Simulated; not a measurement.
# Pr2Pd2Rb2O6, r2SCAN: a self-consistent calculation at fixed positions

Program: an electronic-structure code (development build), plane waves with its own PAW datasets. The cell is a known structure type with other elements put in, then strained and with its atoms displaced. It was generated, and needn't be a real material.

## Input

Lengths are in Å, energies in eV and positions fractional. Keys for the starting density, mixing and convergence are left out.

```yaml
crystal:
  lattice:
    - [0.110899, 3.942948, -0.007423]
    - [6.835835, -1.786752, 0.086718]
    - [1.854948, 0.065575, -7.672897]
  atoms:
    - { symbol: Pr, position: [0.646544, 0.30186, 0.921279] }
    - { symbol: Pr, position: [0.373856, 0.692527, 0.079898] }
    - { symbol: Pd, position: [0.013506, 0.021415, 0.217053] }
    - { symbol: Pd, position: [0.994829, 0.987994, 0.784489] }
    - { symbol: Rb, position: [0.352805, 0.708741, 0.558344] }
    - { symbol: Rb, position: [0.66135, 0.270082, 0.435938] }
    - { symbol: O, position: [0.830803, 0.637749, 0.868286] }
    - { symbol: O, position: [0.155798, 0.345585, 0.145239] }
    - { symbol: O, position: [0.464887, 0.96311, 0.806991] }
    - { symbol: O, position: [0.467988, 0.016218, 0.176076] }
    - { symbol: O, position: [0.138389, 0.313323, 0.718729] }
    - { symbol: O, position: [0.870595, 0.692517, 0.272996] }
kpoints:
  mp_grid: { grid: [5, 3, 3], shift: [0.0, 0.5, 0.5] }
magnetization:
  spin_polarized: false
scf:
  occupations: { method: fermi_dirac, width: 0.0163 }
  lower_state_search: standard
hamiltonian:
  pseudopotentials: { kind: paw }
  xc: r2scan
basis:
  ecutwfc: 500
```

## Result

- Free energy: -37842.2795 eV per cell, -3153.5233 eV per atom (its zero depends on the PAW datasets)
- Energy extrapolated to zero smearing: -37842.2679 eV per cell
- Valence electrons: 116
- k-points at the start of the run: 23
- Spin: not polarised

Electrons near each atom are the smooth valence density's integral over a sphere (radii in Å: Pr 1.40, Pd 1.40, Rb 1.40, O 0.95). The spheres may overlap, only waves up to 11 Å⁻¹ are summed, and the values aren't ionic charges.

| Atom | Electrons |
|---|---|
| Pr 1 | 10.31 |
| Pr 2 | 10.29 |
| Pd 3 | 17.60 |
| Pd 4 | 17.48 |
| Rb 5 | 7.49 |
| Rb 6 | 7.50 |
| O 7 | 5.61 |
| O 8 | 5.61 |
| O 9 | 5.72 |
| O 10 | 5.76 |
| O 11 | 5.58 |
| O 12 | 5.59 |

Long-wave Fourier components of the smooth valence density, as its integral over the cell times exp(-iG·r), in electrons:

| h k l | d, Å | Re | Im |
|---|---|---|---|
| 0 0 1 | 7.695 | 22.3 | -0.47 |
| 0 1 0 | 6.711 | 22.5 | -0.82 |
| 0 1 1 | 5.729 | 6.23 | 0.02 |
| 0 1 -1 | 4.577 | 2.00 | 0.52 |
| 0 0 2 | 3.847 | -27.2 | -0.60 |
| 1 0 0 | 3.834 | 13.6 | -1.89 |
| 1 -1 0 | 3.727 | 10.6 | 0.00 |
| 0 1 2 | 3.714 | -25.1 | 0.54 |
| 1 0 1 | 3.529 | -1.03 | -0.49 |
| 1 -1 -1 | 3.432 | 2.72 | -0.90 |
| 0 2 1 | 3.362 | -2.22 | 1.59 |
| 0 2 0 | 3.355 | 5.37 | -1.83 |
| 1 0 -1 | 3.342 | 3.36 | 0.57 |
| 1 -1 1 | 3.281 | 4.43 | -1.96 |

This state isn't known to be the ground state.
